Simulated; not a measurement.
# Sn2P2O6H2, r2SCAN: a self-consistent calculation at fixed positions

Program: an electronic-structure code (development build), plane waves with its own PAW datasets. The cell is strained, with displaced atoms. It was generated, and needn't be a real material.

## Input

Lengths are in Å, energies in eV and positions fractional. Keys for the starting density, mixing and convergence are left out.

```yaml
crystal:
  lattice:
    - [4.601933, 0.003054, 3.86616]
    - [3.51236, -6.175348, -0.03436]
    - [2.372923, -0.03163, -3.867517]
  atoms:
    - { symbol: Sn, position: [0.717507, 0.271501, 0.806495] }
    - { symbol: Sn, position: [0.019925, 0.73801, 0.590207] }
    - { symbol: P, position: [0.362409, 0.275724, 0.250801] }
    - { symbol: P, position: [0.611641, 0.736522, 0.033343] }
    - { symbol: O, position: [0.608611, 0.161695, 0.17566] }
    - { symbol: O, position: [0.758797, 0.835698, 0.863708] }
    - { symbol: O, position: [0.128107, 0.451485, 0.957441] }
    - { symbol: O, position: [0.56092, 0.587781, 0.923726] }
    - { symbol: O, position: [0.422904, 0.378936, 0.511012] }
    - { symbol: O, position: [0.807349, 0.618088, 0.366938] }
    - { symbol: H, position: [0.277325, 0.133257, 0.385435] }
    - { symbol: H, position: [0.417122, 0.88806, 0.022978] }
kpoints:
  mp_grid: { grid: [4, 3, 4], shift: [0.0, 0.0, 0.0] }
magnetization:
  spin_polarized: false
scf:
  occupations: { method: fermi_dirac, width: 0.0254 }
  lower_state_search: "off"
hamiltonian:
  pseudopotentials: { kind: paw }
  xc: r2scan
basis:
  ecutwfc: 500
```

## Result

- Free energy: -17039.9847 eV per cell, -1419.9987 eV per atom (its zero depends on the PAW datasets)
- Energy extrapolated to zero smearing: -17039.9847 eV per cell
- Valence electrons: 76
- k-points at the start of the run: 26
- Spin: not polarised

Electrons near each atom are the smooth valence density's integral over a sphere (radii in Å: Sn 1.40, P 1.39, O 0.95, H 0.66). The spheres may overlap, only waves up to 11 Å⁻¹ are summed, and the values aren't ionic charges.

| Atom | Electrons |
|---|---|
| Sn 1 | 12.76 |
| Sn 2 | 12.28 |
| P 3 | 8.06 |
| P 4 | 9.84 |
| O 5 | 5.99 |
| O 6 | 5.99 |
| O 7 | 5.88 |
| O 8 | 6.09 |
| O 9 | 6.01 |
| O 10 | 5.94 |
| H 11 | 0.82 |
| H 12 | 0.93 |

Long-wave Fourier components of the smooth valence density, as its integral over the cell times exp(-iG·r), in electrons:

| h k l | d, Å | Re | Im |
|---|---|---|---|
| 0 1 0 | 6.161 | -14.7 | 1.36 |
| 1 1 0 | 5.356 | -1.85 | 19.9 |
| 1 0 0 | 5.351 | -4.71 | 17.8 |
| 0 1 1 | 4.235 | -2.90 | -8.19 |
| 0 0 1 | 4.198 | 4.53 | 10.7 |
| 1 0 -1 | 3.867 | -2.76 | 1.87 |
| 1 2 0 | 3.381 | 4.47 | -11.2 |
| 1 -1 0 | 3.377 | 1.38 | -11.4 |
| 1 1 1 | 3.351 | -3.74 | 0.78 |
| 1 -1 -1 | 3.292 | -2.23 | 21.0 |
| 1 1 -1 | 3.259 | 2.09 | -19.6 |
| 0 2 0 | 3.080 | -17.3 | -0.25 |
| 0 2 1 | 3.051 | -5.13 | -7.34 |
| 0 1 -1 | 3.009 | 3.49 | -2.21 |

This state isn't known to be the ground state.
